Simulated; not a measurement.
# C5OS2H6, PBE: a self-consistent calculation at fixed positions

Program: an electronic-structure code (development build), plane waves with its own PAW datasets. The system is an isolated atom, molecule or cluster in a periodic box.

## Input

Lengths are in Å, energies in eV and positions fractional. Keys for the starting density, mixing and convergence are left out.

```yaml
crystal:
  lattice:
    - [15.713331, 0.0, 0.0]
    - [0.0, 16.853666, 0.0]
    - [0.0, 0.0, 17.085266]
  atoms:
    - { symbol: C, position: [0.514772653, 0.544521923, 0.456815844] }
    - { symbol: C, position: [0.525041983, 0.511764435, 0.525015583] }
    - { symbol: O, position: [0.5941194, 0.533373996, 0.57768614] }
    - { symbol: C, position: [0.569271871, 0.60755444, 0.61772293] }
    - { symbol: C, position: [0.465052014, 0.541561627, 0.397844141] }
    - { symbol: S, position: [0.375076928, 0.473314856, 0.397888398] }
    - { symbol: C, position: [0.426722891, 0.396104863, 0.457291738] }
    - { symbol: S, position: [0.451552773, 0.436369396, 0.554737192] }
    - { symbol: H, position: [0.624923072, 0.624974192, 0.655041485] }
    - { symbol: H, position: [0.556099285, 0.650301136, 0.577733855] }
    - { symbol: H, position: [0.517082364, 0.593266117, 0.649411854] }
    - { symbol: H, position: [0.471235098, 0.582400242, 0.344958515] }
    - { symbol: H, position: [0.483798452, 0.382020945, 0.428641503] }
    - { symbol: H, position: [0.388626111, 0.349698864, 0.464848367] }
kpoints:
  mp_grid: { grid: [1, 1, 1], shift: [0.0, 0.0, 0.0] }
magnetization:
  spin_polarized: false
scf:
  occupations: { method: fixed }
  lower_state_search: "off"
hamiltonian:
  pseudopotentials: { kind: paw }
  xc: pbe
basis:
  ecutwfc: 420
```

## Result

- Free energy: -3715.8109 eV per cell, -265.4151 eV per atom (its zero depends on the PAW datasets)
- Valence electrons: 44
- k-points at the start of the run: 1
- Spin: not polarised

Electrons near each atom are the smooth valence density's integral over a sphere (radii in Å: C 1.06, O 0.95, S 1.32, H 0.66). The spheres may overlap, only waves up to 11 Å⁻¹ are summed, and the values aren't ionic charges.

| Atom | Electrons |
|---|---|
| C 1 | 4.85 |
| C 2 | 4.61 |
| O 3 | 5.83 |
| C 4 | 4.76 |
| C 5 | 4.50 |
| S 6 | 5.59 |
| C 7 | 4.51 |
| S 8 | 5.63 |
| H 9 | 0.84 |
| H 10 | 0.98 |
| H 11 | 0.99 |
| H 12 | 0.80 |
| H 13 | 0.93 |
| H 14 | 1.00 |

Long-wave Fourier components of the smooth valence density, as its integral over the cell times exp(-iG·r), in electrons:

| h k l | d, Å | Re | Im |
|---|---|---|---|
| 0 0 1 | 17.085 | -37.4 | 0.69 |
| 0 1 0 | 16.854 | -38.9 | 1.55 |
| 1 0 0 | 15.713 | -38.4 | -2.19 |
| 0 1 1 | 11.998 | 30.0 | -0.34 |
| 0 1 -1 | 11.998 | 36.3 | -0.22 |
| 1 0 1 | 11.566 | 26.3 | 1.16 |
| 1 0 -1 | 11.566 | 39.3 | 2.92 |
| 1 1 0 | 11.493 | 28.8 | 0.38 |
| 1 -1 0 | 11.493 | 39.3 | 3.65 |
| 1 1 1 | 9.536 | -16.5 | -2.03 |
| 1 1 -1 | 9.536 | -32.9 | -0.49 |
| 1 -1 1 | 9.536 | -30.2 | -0.79 |
| 1 -1 -1 | 9.536 | -36.7 | -3.64 |
| 0 0 2 | 8.543 | 21.3 | -1.04 |

This state isn't known to be the ground state.
